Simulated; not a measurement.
# Y4Zn4As6, a composed functional: a self-consistent calculation at fixed positions

Program: an electronic-structure code (development build), plane waves with its own PAW datasets. The cell is a slab in vacuum. It was generated, and needn't be a real material.

## Input

Lengths are in Å, energies in eV and positions fractional. Keys for the starting density, mixing and convergence are left out.

```yaml
crystal:
  lattice:
    - [9.899939, 0.0, 0.0]
    - [2.596022, 9.62934, 0.0]
    - [0.0, 0.0, 19.57701194]
  atoms:
    - { symbol: "Y", position: [0.362934, 0.302863, 0.52115477] }
    - { symbol: "Y", position: [0.675007, 0.957311, 0.47688531] }
    - { symbol: "Y", position: [0.978944, 0.410191, 0.51877037] }
    - { symbol: "Y", position: [0.060707, 0.829875, 0.49255607] }
    - { symbol: Zn, position: [0.690464, 0.319574, 0.47367904] }
    - { symbol: Zn, position: [0.354726, 0.944084, 0.53309083] }
    - { symbol: Zn, position: [0.665426, 0.635111, 0.47051121] }
    - { symbol: Zn, position: [0.38957, 0.633091, 0.51967941] }
    - { symbol: As, position: [0.879419, 0.123977, 0.51679203] }
    - { symbol: As, position: [0.132052, 0.118557, 0.48056261] }
    - { symbol: As, position: [0.198373, 0.532538, 0.45147609] }
    - { symbol: As, position: [0.815975, 0.743411, 0.55449736] }
    - { symbol: As, position: [0.482381, 0.788882, 0.43418271] }
    - { symbol: As, position: [0.55015, 0.482501, 0.5658173] }
kpoints:
  mp_grid: { grid: [2, 2, 1], shift: [0.5, 0.0, 0.0] }
magnetization:
  spin_polarized: false
scf:
  occupations: { method: fermi_dirac }
  lower_state_search: "off"
hamiltonian:
  pseudopotentials: { kind: paw }
  xc: { exchange: { slater: 0.67, rpbe: 0.33 }, correlation: pbesol }
efield:
  axis: 3
  dipole_correction: true
basis:
  ecutwfc: 420
```

## Result

- Free energy: -56761.0231 eV per cell, -4054.3588 eV per atom (its zero depends on the PAW datasets)
- Energy extrapolated to zero smearing: -56760.8882 eV per cell
- Valence electrons: 182
- k-points at the start of the run: 2
- Spin: not polarised

Electrons near each atom are the smooth valence density's integral over a sphere (radii in Å: Y 1.40, Zn 1.40, As 1.40). The spheres may overlap, only waves up to 11 Å⁻¹ are summed, and the values aren't ionic charges.

| Atom | Electrons |
|---|---|
| Y 1 | 8.72 |
| Y 2 | 8.80 |
| Y 3 | 8.66 |
| Y 4 | 8.68 |
| Zn 5 | 11.09 |
| Zn 6 | 11.01 |
| Zn 7 | 11.36 |
| Zn 8 | 11.52 |
| As 9 | 13.97 |
| As 10 | 13.91 |
| As 11 | 13.96 |
| As 12 | 13.97 |
| As 13 | 14.16 |
| As 14 | 14.18 |

Long-wave Fourier components of the smooth valence density, as its integral over the cell times exp(-iG·r), in electrons:

| h k l | d, Å | Re | Im |
|---|---|---|---|
| 0 0 1 | 19.577 | -174 | 0.68 |
| 0 0 2 | 9.789 | 153 | -1.11 |
| 0 1 0 | 9.629 | -11.5 | 17.3 |
| 1 0 0 | 9.559 | -15.4 | 4.79 |
| 0 1 1 | 8.641 | 12.5 | -17.9 |
| 0 1 -1 | 8.641 | 7.28 | -12.6 |
| 1 0 1 | 8.589 | 8.06 | -3.86 |
| 1 0 -1 | 8.589 | 18.4 | -4.75 |
| 1 1 0 | 7.888 | 15.5 | -20.7 |
| 1 1 1 | 7.316 | -17.7 | 22.2 |
| 1 1 -1 | 7.316 | -12.7 | 17.2 |
| 0 1 2 | 6.865 | -10.1 | 13.7 |
| 0 1 -2 | 6.865 | -1.17 | 5.12 |
| 1 0 2 | 6.839 | 1.55 | 2.28 |

This state isn't known to be the ground state.
